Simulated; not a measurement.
# Lu12, r2SCAN: a self-consistent calculation at fixed positions

Program: an electronic-structure code (development build), plane waves with its own PAW datasets. The cell is a slab in vacuum. It was generated, and needn't be a real material.

## Input

Lengths are in Å, energies in eV and positions fractional. Keys for the starting density, mixing and convergence are left out.

```yaml
crystal:
  lattice:
    - [6.078718, 0.0, 0.0]
    - [0.06585, -3.545762, 0.0]
    - [0.0, 0.0, 33.168773]
  atoms:
    - { symbol: Lu, position: [0.157699, 0.988688, 0.033427] }
    - { symbol: Lu, position: [0.733613, 0.347232, 0.094052] }
    - { symbol: Lu, position: [0.268931, 0.089903, 0.137792] }
    - { symbol: Lu, position: [0.7005, 0.757762, 0.189148] }
    - { symbol: Lu, position: [0.295298, 0.385225, 0.237025] }
    - { symbol: Lu, position: [0.826381, 0.032227, 0.287136] }
    - { symbol: Lu, position: [0.297384, 0.666792, 0.356301] }
    - { symbol: Lu, position: [0.824868, 0.169324, 0.387157] }
    - { symbol: Lu, position: [0.329786, 0.754947, 0.46216] }
    - { symbol: Lu, position: [0.921533, 0.370429, 0.503811] }
    - { symbol: Lu, position: [0.310802, 0.029733, 0.562042] }
    - { symbol: Lu, position: [0.848941, 0.774865, 0.610689] }
kpoints:
  mp_grid: { grid: [3, 5, 1], shift: [0.0, 0.5, 0.0] }
magnetization:
  spin_polarized: false
scf:
  occupations: { method: fermi_dirac }
  lower_state_search: "off"
hamiltonian:
  pseudopotentials: { kind: paw }
  xc: r2scan
basis:
  ecutwfc: 500
```

## Result

- Free energy: -176916.0184 eV per cell, -14743.0015 eV per atom (its zero depends on the PAW datasets)
- Energy extrapolated to zero smearing: -176915.6527 eV per cell
- Valence electrons: 300
- k-points at the start of the run: 8
- Spin: not polarised

Electrons near each atom are the smooth valence density's integral over a sphere (radii in Å: Lu 1.40). The spheres may overlap, only waves up to 11 Å⁻¹ are summed, and the values aren't ionic charges.

| Atom | Electrons |
|---|---|
| Lu 1 | 22.62 |
| Lu 2 | 22.66 |
| Lu 3 | 22.69 |
| Lu 4 | 22.71 |
| Lu 5 | 22.67 |
| Lu 6 | 22.64 |
| Lu 7 | 22.63 |
| Lu 8 | 22.64 |
| Lu 9 | 22.67 |
| Lu 10 | 22.68 |
| Lu 11 | 22.67 |
| Lu 12 | 22.62 |

Long-wave Fourier components of the smooth valence density, as its integral over the cell times exp(-iG·r), in electrons:

| h k l | d, Å | Re | Im |
|---|---|---|---|
| 0 0 1 | 33.169 | -58.8 | -126 |
| 0 0 2 | 16.584 | 30.2 | -50.2 |
| 0 0 3 | 11.056 | -23.6 | -0.06 |
| 0 0 4 | 8.292 | -14.2 | -32.9 |
| 0 0 5 | 6.634 | 14.1 | 1.55 |
| 1 0 0 | 6.078 | 21.5 | -12.1 |
| 1 0 1 | 5.978 | -15.4 | 9.48 |
| 1 0 -1 | 5.978 | -9.27 | -10.4 |
| 1 0 2 | 5.707 | 29.0 | -25.7 |
| 1 0 -2 | 5.707 | 15.1 | -27.9 |
| 0 0 6 | 5.528 | -9.08 | -12.9 |
| 1 0 3 | 5.326 | 17.6 | 11.7 |
| 1 0 -3 | 5.326 | 29.7 | 8.64 |
| 1 0 4 | 4.902 | 6.43 | -56.1 |

This state isn't known to be the ground state.
